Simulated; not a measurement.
# CoN3O6Rb, a composed functional: a self-consistent calculation at fixed positions

Program: an electronic-structure code (development build), plane waves with its own PAW datasets. The cell is a known structure type with other elements put in, at an estimated volume. It was generated, and needn't be a real material.

## Input

Lengths are in Å, energies in eV and positions fractional. Keys for the starting density, mixing and convergence are left out.

```yaml
crystal:
  lattice:
    - [3.66378942, 2.11528687, 2.95686892]
    - [-3.66378942, 2.11528687, 2.95686892]
    - [0.0, -4.23058466, 2.95686892]
  atoms:
    - { symbol: Co, position: [0.0123, 0.0122, 0.0123] }
    - { symbol: "N", position: [0.0294, 0.0757, 0.4633] }
    - { symbol: "N", position: [0.4633, 0.0294, 0.0757] }
    - { symbol: "N", position: [0.0757, 0.4633, 0.0294] }
    - { symbol: O, position: [0.8367, 0.0636, 0.5892] }
    - { symbol: O, position: [0.5892, 0.8367, 0.0636] }
    - { symbol: O, position: [0.0636, 0.5892, 0.8367] }
    - { symbol: O, position: [0.2325, 0.0682, 0.577] }
    - { symbol: O, position: [0.577, 0.2325, 0.0682] }
    - { symbol: O, position: [0.0682, 0.577, 0.2325] }
    - { symbol: Rb, position: [0.5476, 0.5475, 0.5476] }
kpoints:
  mp_grid: { grid: [4, 4, 4], shift: [0.0, 0.0, 0.0] }
magnetization:
  spin_polarized: false
scf:
  occupations: { method: gaussian, width: 0.0567 }
  lower_state_search: "off"
hamiltonian:
  pseudopotentials: { kind: paw }
  xc:
    exchange: { pbe: { weight: 1.0, kappa: 0.722, mu: 0.2016 } }
    correlation: { pbe: { weight: 1.0, beta: 0.0394 } }
basis:
  ecutwfc: 420
```

## Result

- Free energy: -12936.5655 eV per cell, -1176.0514 eV per atom (its zero depends on the PAW datasets)
- Energy extrapolated to zero smearing: -12936.5609 eV per cell
- Valence electrons: 77
- k-points at the start of the run: 36
- Spin: not polarised

Electrons near each atom are the smooth valence density's integral over a sphere (radii in Å: Co 1.39, N 1.02, O 0.95, Rb 1.40). The spheres may overlap, only waves up to 11 Å⁻¹ are summed, and the values aren't ionic charges.

| Atom | Electrons |
|---|---|
| Co 1 | 16.04 |
| N 2 | 6.45 |
| N 3 | 6.45 |
| N 4 | 6.45 |
| O 5 | 6.08 |
| O 6 | 6.08 |
| O 7 | 6.08 |
| O 8 | 6.07 |
| O 9 | 6.07 |
| O 10 | 6.07 |
| Rb 11 | 7.45 |

Long-wave Fourier components of the smooth valence density, as its integral over the cell times exp(-iG·r), in electrons:

| h k l | d, Å | Re | Im |
|---|---|---|---|
| 0 0 1 | 5.161 | 16.4 | -2.64 |
| 1 0 0 | 5.161 | 16.4 | -2.64 |
| 0 1 0 | 5.161 | 16.4 | -2.63 |
| 1 0 -1 | 3.664 | 7.32 | -2.30 |
| 0 1 -1 | 3.664 | 7.32 | 2.31 |
| 1 -1 0 | 3.664 | 7.32 | 2.29 |
| 1 0 1 | 3.635 | 7.68 | 1.73 |
| 0 1 1 | 3.635 | 7.68 | 1.74 |
| 1 1 0 | 3.635 | 7.68 | 1.74 |
| 1 -1 1 | 2.988 | -6.22 | 4.15 |
| 1 -1 -1 | 2.988 | -6.22 | -4.17 |
| 1 1 -1 | 2.988 | -6.22 | 4.17 |
| 1 1 1 | 2.957 | -2.28 | 11.9 |
| 0 0 2 | 2.581 | 24.0 | -15.4 |

This state isn't known to be the ground state.
